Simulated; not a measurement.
# Rb3Au3Sb2, PBE: a self-consistent calculation at fixed positions

Program: an electronic-structure code (development build), plane waves with its own PAW datasets. The cell is strained, with displaced atoms. It was generated, and needn't be a real material.

## Input

Lengths are in Å, energies in eV and positions fractional. Keys for the starting density, mixing and convergence are left out.

```yaml
crystal:
  lattice:
    - [3.125244, 5.594833, -0.098039]
    - [-3.030367, 5.540056, 0.002753]
    - [-3.175096, 1.766689, 7.059284]
  atoms:
    - { symbol: Rb, position: [0.51322, 0.996372, 0.515716] }
    - { symbol: Rb, position: [0.102894, 0.843294, 0.253697] }
    - { symbol: Rb, position: [0.890113, 0.202393, 0.713215] }
    - { symbol: Au, position: [0.503005, 0.517806, 0.991459] }
    - { symbol: Au, position: [0.950875, 0.521734, 0.006492] }
    - { symbol: Au, position: [0.499902, 0.999889, 0.959168] }
    - { symbol: Sb, position: [0.227042, 0.515102, 0.760382] }
    - { symbol: Sb, position: [0.756987, 0.492857, 0.256251] }
kpoints:
  mp_grid: { grid: [4, 4, 3], shift: [0.5, 0.0, 0.5] }
magnetization:
  spin_polarized: false
scf:
  occupations: { method: fermi_dirac }
  lower_state_search: "off"
hamiltonian:
  pseudopotentials: { kind: paw }
  xc: pbe
basis:
  ecutwfc: 420
```

## Result

- Free energy: -62220.9868 eV per cell, -7777.6234 eV per atom (its zero depends on the PAW datasets)
- Energy extrapolated to zero smearing: -62220.9855 eV per cell
- Valence electrons: 114
- k-points at the start of the run: 24
- Spin: not polarised

Electrons near each atom are the smooth valence density's integral over a sphere (radii in Å: Rb 1.40, Au 1.40, Sb 1.40). The spheres may overlap, only waves up to 11 Å⁻¹ are summed, and the values aren't ionic charges.

| Atom | Electrons |
|---|---|
| Rb 1 | 7.46 |
| Rb 2 | 7.49 |
| Rb 3 | 7.50 |
| Au 4 | 17.99 |
| Au 5 | 18.09 |
| Au 6 | 18.02 |
| Sb 7 | 13.42 |
| Sb 8 | 13.55 |

Long-wave Fourier components of the smooth valence density, as its integral over the cell times exp(-iG·r), in electrons:

| h k l | d, Å | Re | Im |
|---|---|---|---|
| 0 0 1 | 7.021 | 42.3 | 5.13 |
| 1 1 0 | 5.404 | -11.4 | -5.98 |
| 0 1 1 | 5.207 | -13.8 | 8.04 |
| 1 0 0 | 5.207 | -10.6 | 6.03 |
| 1 0 -1 | 4.896 | -27.1 | 7.59 |
| 1 1 1 | 4.887 | -28.8 | -7.70 |
| 0 1 0 | 4.730 | -27.4 | 3.80 |
| 1 1 -1 | 3.858 | 7.34 | 1.25 |
| 0 1 2 | 3.790 | 3.87 | 5.80 |
| 1 0 1 | 3.711 | 4.68 | -2.32 |
| 0 0 2 | 3.511 | 13.2 | 6.03 |
| 1 0 -2 | 3.388 | -27.5 | 13.6 |
| 1 1 2 | 3.332 | -24.6 | -7.27 |
| 0 1 -1 | 3.277 | -24.6 | 1.61 |

This state isn't known to be the ground state.
